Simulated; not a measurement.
# Li6Rh6Sn24, PBE: a self-consistent calculation at fixed positions

Program: an electronic-structure code (development build), plane waves with its own PAW datasets. The cell is a slab in vacuum. It was generated, and needn't be a real material.

## Input

Lengths are in Å, energies in eV and positions fractional. Keys for the starting density, mixing and convergence are left out.

```yaml
crystal:
  lattice:
    - [7.253453, 0.0, 0.0]
    - [2.888424, -5.845827, 0.0]
    - [0.0, 0.0, 33.53873043]
  atoms:
    - { symbol: Li, position: [0.752438, 0.781698, 0.35174691] }
    - { symbol: Li, position: [0.205021, 0.421323, 0.51967014] }
    - { symbol: Li, position: [0.698966, 0.185065, 0.70098007] }
    - { symbol: Li, position: [0.441785, 0.479088, 0.25343834] }
    - { symbol: Li, position: [0.95089, 0.160828, 0.43603949] }
    - { symbol: Li, position: [0.439177, 0.831535, 0.60820684] }
    - { symbol: Rh, position: [0.315149, 0.014216, 0.38922209] }
    - { symbol: Rh, position: [0.788204, 0.673579, 0.57321544] }
    - { symbol: Rh, position: [0.293548, 0.368901, 0.74656167] }
    - { symbol: Rh, position: [0.067217, 0.666215, 0.30376885] }
    - { symbol: Rh, position: [0.538017, 0.280372, 0.48315826] }
    - { symbol: Rh, position: [0.035715, 0.025989, 0.65079] }
    - { symbol: Sn, position: [0.810605, 0.382134, 0.29655969] }
    - { symbol: Sn, position: [0.324672, 0.064688, 0.46706309] }
    - { symbol: Sn, position: [0.813591, 0.818624, 0.64914123] }
    - { symbol: Sn, position: [0.663741, 0.022856, 0.2651869] }
    - { symbol: Sn, position: [0.202842, 0.713878, 0.43161167] }
    - { symbol: Sn, position: [0.700487, 0.39197, 0.61289655] }
    - { symbol: Sn, position: [0.955973, 0.000529, 0.35245895] }
    - { symbol: Sn, position: [0.50491, 0.662079, 0.52422549] }
    - { symbol: Sn, position: [0.931318, 0.388667, 0.69877413] }
    - { symbol: Sn, position: [0.044268, 0.474408, 0.38574162] }
    - { symbol: Sn, position: [0.531819, 0.179977, 0.55906888] }
    - { symbol: Sn, position: [0.019583, 0.832043, 0.72846552] }
    - { symbol: Sn, position: [0.258112, 0.16526, 0.31362195] }
    - { symbol: Sn, position: [0.823487, 0.833181, 0.48413674] }
    - { symbol: Sn, position: [0.291233, 0.600531, 0.66008971] }
    - { symbol: Sn, position: [0.436634, 0.580425, 0.34656607] }
    - { symbol: Sn, position: [0.916029, 0.301716, 0.50710858] }
    - { symbol: Sn, position: [0.402566, 0.025141, 0.68778618] }
    - { symbol: Sn, position: [0.138488, 0.996888, 0.25818953] }
    - { symbol: Sn, position: [0.636524, 0.617649, 0.43177867] }
    - { symbol: Sn, position: [0.139231, 0.356985, 0.60305332] }
    - { symbol: Sn, position: [0.572297, 0.208032, 0.40987413] }
    - { symbol: Sn, position: [0.057143, 0.871935, 0.57878494] }
    - { symbol: Sn, position: [0.578042, 0.561372, 0.74414849] }
kpoints:
  mp_grid: { grid: [3, 3, 1], shift: [0.0, 0.5, 0.0] }
magnetization:
  spin_polarized: false
scf:
  occupations: { method: fermi_dirac }
  lower_state_search: "off"
hamiltonian:
  pseudopotentials: { kind: paw }
  xc: pbe
efield:
  axis: 3
  dipole_correction: true
basis:
  ecutwfc: 420
```

## Result

- Free energy: -184226.3895 eV per cell, -5117.3997 eV per atom (its zero depends on the PAW datasets)
- Energy extrapolated to zero smearing: -184226.0895 eV per cell
- Valence electrons: 456
- k-points at the start of the run: 5
- Spin: not polarised

Electrons near each atom are the smooth valence density's integral over a sphere (radii in Å: Li 1.40, Rh 1.40, Sn 1.40). The spheres may overlap, only waves up to 11 Å⁻¹ are summed, and the values aren't ionic charges.

| Atom | Electrons |
|---|---|
| Li 1 | 3.01 |
| Li 2 | 3.02 |
| Li 3 | 3.01 |
| Li 4 | 2.51 |
| Li 5 | 3.05 |
| Li 6 | 2.94 |
| Rh 7 | 16.35 |
| Rh 8 | 16.38 |
| Rh 9 | 15.95 |
| Rh 10 | 16.16 |
| Rh 11 | 16.51 |
| Rh 12 | 16.51 |
| Sn 13 | 12.29 |
| Sn 14 | 12.45 |
| Sn 15 | 12.41 |
| Sn 16 | 12.10 |
| Sn 17 | 12.34 |
| Sn 18 | 12.35 |
| Sn 19 | 12.37 |
| Sn 20 | 12.30 |
| Sn 21 | 12.31 |
| Sn 22 | 12.32 |
| Sn 23 | 12.32 |
| Sn 24 | 12.16 |
| Sn 25 | 12.42 |
| Sn 26 | 12.23 |
| Sn 27 | 12.32 |
| Sn 28 | 12.21 |
| Sn 29 | 12.28 |
| Sn 30 | 12.19 |
| Sn 31 | 12.33 |
| Sn 32 | 12.33 |
| Sn 33 | 12.29 |
| Sn 34 | 12.39 |
| Sn 35 | 12.27 |
| Sn 36 | 12.17 |

Long-wave Fourier components of the smooth valence density, as its integral over the cell times exp(-iG·r), in electrons:

| h k l | d, Å | Re | Im |
|---|---|---|---|
| 0 0 1 | 33.539 | -277 | 7.79 |
| 0 0 2 | 16.769 | -18.8 | 1.90 |
| 0 0 3 | 11.180 | 90.3 | -11.0 |
| 0 0 4 | 8.385 | 12.6 | 5.14 |
| 0 0 5 | 6.708 | -42.0 | -3.61 |
| 1 0 0 | 6.503 | 13.3 | -11.3 |
| 1 0 1 | 6.384 | -6.23 | -3.82 |
| 1 0 -1 | 6.384 | 10.6 | -7.10 |
| 1 0 2 | 6.063 | -8.37 | 10.2 |
| 1 0 -2 | 6.063 | -60.5 | 48.8 |
| 0 1 0 | 5.846 | 0.39 | -3.77 |
| 1 1 0 | 5.812 | 9.58 | 5.35 |
| 0 1 1 | 5.759 | -5.81 | -26.0 |
| 0 1 -1 | 5.759 | 4.86 | 27.8 |

This state isn't known to be the ground state.
